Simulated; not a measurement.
# SrCuO2, PBE: a self-consistent calculation at fixed positions

Program: an electronic-structure code (development build), plane waves with its own PAW datasets. The cell is a known structure type with other elements put in, at an estimated volume. It was generated, and needn't be a real material.

## Input

Lengths are in Å, energies in eV and positions fractional. Keys for the starting density, mixing and convergence are left out.

```yaml
crystal:
  lattice:
    - [0.88763854, -3.16527935, 0.0]
    - [0.0, 1.70709505, -2.80939645]
    - [5.19983394, 3.16527935, 0.0]
  atoms:
    - { symbol: Sr, position: [0.0, 0.0, 0.0] }
    - { symbol: Cu, position: [0.5, 0.5, 0.5], spin: 1, spin_axis: [1.0, 0.0, 0.0] }
    - { symbol: O, position: [0.222, 0.778, 0.666] }
    - { symbol: O, position: [0.778, 0.222, 0.334] }
kpoints:
  mp_grid: { grid: [6, 6, 3], shift: [0.5, 0.5, 0.0] }
magnetization:
  noncollinear: true
  spin_orbit: false
  spin_spiral: { q: [0.0, 0.0, 0.0] }
scf:
  occupations: { method: fermi_dirac }
hamiltonian:
  pseudopotentials: { kind: paw }
  xc: pbe
basis:
  ecutwfc: 420
```

## Result

- Free energy: -11303.7391 eV per cell, -2825.9348 eV per atom (its zero depends on the PAW datasets)
- Energy extrapolated to zero smearing: -11303.7096 eV per cell
- Valence electrons: 41
- k-points at the start of the run: 33
- Spin: spinor wavefunctions

Electrons near each atom are the smooth valence density's integral over a sphere (radii in Å: Sr 1.40, Cu 1.40, O 0.95). The spheres may overlap, only waves up to 11 Å⁻¹ are summed, and the values aren't ionic charges. The spin moments are the program's own, under a smooth weight round each atom that overlaps its neighbours', so an atom can show some of a neighbour's spin and they needn't add up to the total. Each is in the spiral's frame at its atom.

| Atom | Electrons | Spin moment (x, y, z), μB |
|---|---|---|
| Sr 1 | 8.08 | 0.00, 0.00, 0.00 |
| Cu 2 | 18.59 | 0.59, 0.00, 0.00 |
| O 3 | 5.58 | 0.23, 0.00, 0.00 |
| O 4 | 5.58 | 0.23, 0.00, 0.00 |

Long-wave Fourier components of the smooth valence density, as the integral over the cell of the density times exp(-iG·r), in electrons:

| h k l | d, Å | Re | Im |
|---|---|---|---|
| 0 0 1 | 5.784 | -15.5 | 0.00 |
| 0 0 2 | 2.892 | 14.1 | 0.00 |
| 1 0 0 | 2.809 | -8.26 | 0.00 |
| 0 1 0 | 2.809 | -8.26 | 0.00 |
| 1 -1 -1 | 2.809 | -8.26 | 0.00 |
| 1 0 -1 | 2.705 | 10.0 | 0.00 |
| 0 1 1 | 2.705 | 10.0 | 0.00 |
| 1 -1 0 | 2.705 | 10.0 | 0.00 |
| 1 0 1 | 2.380 | 21.9 | 0.00 |
| 1 -1 -2 | 2.380 | 21.9 | 0.00 |
| 0 1 -1 | 2.380 | 21.9 | 0.00 |
| 1 0 -2 | 2.201 | -4.20 | 0.00 |
| 0 1 2 | 2.201 | -4.20 | 0.00 |
| 1 -1 1 | 2.201 | -4.19 | 0.00 |

This state isn't known to be the ground state.
